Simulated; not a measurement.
# O2TiSnS4, a composed functional: a self-consistent calculation at fixed positions

Program: an electronic-structure code (development build), plane waves with its own PAW datasets. The cell is a known structure type with other elements put in, then strained and with its atoms displaced. It was generated, and needn't be a real material.

## Input

Lengths are in Å, energies in eV and positions fractional. Keys for the starting density, mixing and convergence are left out.

```yaml
crystal:
  lattice:
    - [-0.010297, 5.302611, 0.026323]
    - [5.266147, -0.010297, -0.012559]
    - [2.640284, 2.620252, -5.145359]
  atoms:
    - { symbol: O, position: [0.752086, 0.275305, 0.499853] }
    - { symbol: O, position: [0.238443, 0.713009, 0.517185] }
    - { symbol: Ti, position: [0.988582, 0.97749, 0.98647] }
    - { symbol: Sn, position: [0.506664, 0.486856, 0.975109] }
    - { symbol: S, position: [0.592207, 0.647259, 0.225487] }
    - { symbol: S, position: [0.373486, 0.941495, 0.715227] }
    - { symbol: S, position: [0.177546, 0.145018, 0.23412] }
    - { symbol: S, position: [0.926413, 0.383638, 0.712722] }
kpoints:
  mp_grid: { grid: [2, 2, 2], shift: [0, 0, 0] }
magnetization:
  spin_polarized: false
scf:
  occupations: { method: fermi_dirac, width: 0.027 }
hamiltonian:
  pseudopotentials: { kind: paw }
  xc: { exchange: pbe, correlation: pbe, exx: { coeff: 0.242 } }
basis:
  ecutwfc: 420
```

## Result

The hybrid ran on the mesh above. Its free energy and density were then corrected to a 4×4×4 mesh, by adding the change that a PBE run showed between the two meshes.

- Free energy: -13262.5221 eV per cell, -1657.8153 eV per atom (its zero depends on the PAW datasets)
- Valence electrons: 62
- k-points at the start of the run: 8
- Spin: not polarised

Electrons near each atom are the smooth valence density's integral over a sphere (radii in Å: O 0.95, Ti 1.40, Sn 1.40, S 1.32). The spheres may overlap, only waves up to 11 Å⁻¹ are summed, and the values aren't ionic charges.

| Atom | Electrons |
|---|---|
| O 1 | 5.39 |
| O 2 | 5.47 |
| Ti 3 | 11.28 |
| Sn 4 | 12.76 |
| S 5 | 5.51 |
| S 6 | 5.37 |
| S 7 | 5.60 |
| S 8 | 5.43 |

Long-wave Fourier components of the smooth valence density, as its integral over the cell times exp(-iG·r), in electrons:

| h k l | d, Å | Re | Im |
|---|---|---|---|
| 0 0 1 | 5.152 | 9.14 | 2.86 |
| 1 0 0 | 4.734 | -1.85 | -1.62 |
| 0 1 1 | 4.698 | 1.15 | 0.96 |
| 1 0 1 | 4.696 | -2.21 | 2.82 |
| 0 1 0 | 4.680 | -2.50 | -0.97 |
| 1 -1 0 | 3.744 | 8.35 | -1.83 |
| 1 1 1 | 3.729 | 7.33 | 3.62 |
| 1 -1 -1 | 3.044 | 24.8 | 7.08 |
| 1 1 0 | 3.026 | 20.7 | -7.60 |
| 1 1 2 | 3.016 | 22.4 | 15.5 |
| 1 -1 1 | 3.014 | 26.5 | -9.74 |
| 1 0 -1 | 2.896 | -1.69 | 0.00 |
| 0 1 2 | 2.883 | -1.86 | 0.00 |
| 0 1 -1 | 2.871 | 0.67 | 0.89 |

This state isn't known to be the ground state.
